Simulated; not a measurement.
# Sb4Se4I4, PBE: a self-consistent calculation at fixed positions

Program: an electronic-structure code (development build), plane waves with its own PAW datasets. The cell matches entry 1008204 of the Crystallography Open Database, at 0.973 times its volume per atom.

## Input

Lengths are in Å, energies in eV and positions fractional. Keys for the starting density, mixing and convergence are left out.

```yaml
crystal:
  lattice:
    - [8.619997, 0.0, 0.0]
    - [0.0, 4.089989, 0.0]
    - [0.0, 0.0, 10.318626]
  atoms:
    - { symbol: Sb, position: [0.1183, 0.25, 0.1285] }
    - { symbol: Sb, position: [0.3817, 0.75, 0.6285] }
    - { symbol: Sb, position: [0.6183, 0.25, 0.3715] }
    - { symbol: Sb, position: [0.8817, 0.75, 0.8715] }
    - { symbol: Se, position: [0.8346, 0.25, 0.0482] }
    - { symbol: Se, position: [0.6654, 0.75, 0.5482] }
    - { symbol: Se, position: [0.3346, 0.25, 0.4518] }
    - { symbol: Se, position: [0.1654, 0.75, 0.9518] }
    - { symbol: I, position: [0.5156, 0.25, 0.8265] }
    - { symbol: I, position: [0.9844, 0.75, 0.3265] }
    - { symbol: I, position: [0.0156, 0.25, 0.6735] }
    - { symbol: I, position: [0.4844, 0.75, 0.1735] }
kpoints:
  mp_grid: { grid: [2, 5, 2], shift: [0.0, 0.5, 0.0] }
magnetization:
  spin_polarized: false
scf:
  occupations: { method: fermi_dirac }
  lower_state_search: "off"
hamiltonian:
  pseudopotentials: { kind: paw }
  xc: pbe
basis:
  ecutwfc: 420
```

## Result

- Free energy: -77869.3461 eV per cell, -6489.1122 eV per atom (its zero depends on the PAW datasets)
- Energy extrapolated to zero smearing: -77869.3460 eV per cell
- Valence electrons: 192
- k-points at the start of the run: 12
- Spin: not polarised

Electrons near each atom are the smooth valence density's integral over a sphere (radii in Å: Sb 1.40, Se 1.40, I 1.40). The spheres may overlap, only waves up to 11 Å⁻¹ are summed, and the values aren't ionic charges.

| Atom | Electrons |
|---|---|
| Sb 1 | 12.94 |
| Sb 2 | 12.94 |
| Sb 3 | 12.94 |
| Sb 4 | 12.94 |
| Se 5 | 15.01 |
| Se 6 | 15.01 |
| Se 7 | 15.01 |
| Se 8 | 15.01 |
| I 9 | 15.08 |
| I 10 | 15.08 |
| I 11 | 15.08 |
| I 12 | 15.08 |

Long-wave Fourier components of the smooth valence density, as its integral over the cell times exp(-iG·r), in electrons:

| h k l | d, Å | Re | Im |
|---|---|---|---|
| 1 0 1 | 6.615 | 27.1 | 0.00 |
| 1 0 -1 | 6.615 | 27.1 | 0.00 |
| 0 0 2 | 5.159 | 11.2 | 0.00 |
| 1 0 2 | 4.427 | -8.74 | 0.00 |
| 1 0 -2 | 4.427 | 8.74 | 0.00 |
| 2 0 0 | 4.310 | 29.1 | 0.00 |
| 2 0 1 | 3.977 | -8.98 | 0.00 |
| 2 0 -1 | 3.977 | 8.98 | 0.00 |
| 0 1 1 | 3.802 | -2.00 | 0.00 |
| 0 1 -1 | 3.802 | 2.00 | 0.00 |
| 1 1 1 | 3.479 | 22.7 | 0.00 |
| 1 1 -1 | 3.479 | 22.7 | 0.00 |
| 1 -1 1 | 3.479 | -22.7 | 0.00 |
| 1 -1 -1 | 3.479 | -22.7 | 0.00 |

This state isn't known to be the ground state.
